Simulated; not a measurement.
# Lu7Te2Pd2, a composed functional: a self-consistent calculation at fixed positions

Program: an electronic-structure code (development build), plane waves with its own PAW datasets. The cell is a slab in vacuum. It was generated, and needn't be a real material.

## Input

Lengths are in Å, energies in eV and positions fractional. Keys for the starting density, mixing and convergence are left out.

```yaml
crystal:
  lattice:
    - [3.859923, 0.0, 0.0]
    - [0.154324, -14.938785, 0.0]
    - [0.0, 0.0, 20.29944467]
  atoms:
    - { symbol: Lu, position: [0.017615, 0.054226, 0.41873067] }
    - { symbol: Te, position: [0.995979, 0.551272, 0.51547737] }
    - { symbol: Lu, position: [0.546073, 0.217687, 0.50597436] }
    - { symbol: Lu, position: [0.540945, 0.903575, 0.51115176] }
    - { symbol: Pd, position: [0.078535, 0.816932, 0.43290813] }
    - { symbol: Pd, position: [0.030228, 0.298328, 0.43431499] }
    - { symbol: Lu, position: [0.005323, 0.750644, 0.57806767] }
    - { symbol: Lu, position: [0.049484, 0.380734, 0.58126933] }
    - { symbol: Lu, position: [0.565034, 0.449925, 0.44280445] }
    - { symbol: Lu, position: [0.552327, 0.678547, 0.46445015] }
    - { symbol: Te, position: [0.991163, 0.049478, 0.56784552] }
kpoints:
  mp_grid: { grid: [5, 2, 1], shift: [0.0, 0.0, 0.0] }
magnetization:
  spin_polarized: false
scf:
  occupations: { method: fermi_dirac }
  lower_state_search: "off"
hamiltonian:
  pseudopotentials: { kind: paw }
  xc: { exchange: pbe, correlation: pbe }
efield:
  axis: 3
  dipole_correction: true
basis:
  ecutwfc: 420
```

## Result

- Free energy: -131031.8583 eV per cell, -11911.9871 eV per atom (its zero depends on the PAW datasets)
- Energy extrapolated to zero smearing: -131031.6600 eV per cell
- Valence electrons: 243
- k-points at the start of the run: 6
- Spin: not polarised

Electrons near each atom are the smooth valence density's integral over a sphere (radii in Å: Lu 1.40, Te 1.40, Pd 1.40). The spheres may overlap, only waves up to 11 Å⁻¹ are summed, and the values aren't ionic charges.

| Atom | Electrons |
|---|---|
| Lu 1 | 22.67 |
| Te 2 | 14.42 |
| Lu 3 | 22.85 |
| Lu 4 | 22.89 |
| Pd 5 | 17.24 |
| Pd 6 | 17.27 |
| Lu 7 | 22.81 |
| Lu 8 | 22.74 |
| Lu 9 | 22.89 |
| Lu 10 | 22.98 |
| Te 11 | 14.16 |

Long-wave Fourier components of the smooth valence density, as its integral over the cell times exp(-iG·r), in electrons:

| h k l | d, Å | Re | Im |
|---|---|---|---|
| 0 0 1 | 20.299 | -224 | -6.28 |
| 0 1 0 | 14.939 | -1.54 | 3.49 |
| 0 1 1 | 12.032 | -1.84 | -7.88 |
| 0 1 -1 | 12.032 | 5.76 | -0.27 |
| 0 0 2 | 10.150 | 174 | 12.3 |
| 0 1 2 | 8.395 | 3.26 | 10.2 |
| 0 1 -2 | 8.395 | -9.04 | 0.77 |
| 0 2 0 | 7.469 | -14.0 | 21.7 |
| 0 2 1 | 7.010 | 8.09 | -25.0 |
| 0 2 -1 | 7.010 | 18.9 | -12.8 |
| 0 0 3 | 6.766 | -106 | -17.7 |
| 0 1 3 | 6.164 | -2.55 | -8.21 |
| 0 1 -3 | 6.164 | 9.61 | -5.82 |
| 0 2 2 | 6.016 | -3.38 | 20.9 |

This state isn't known to be the ground state.
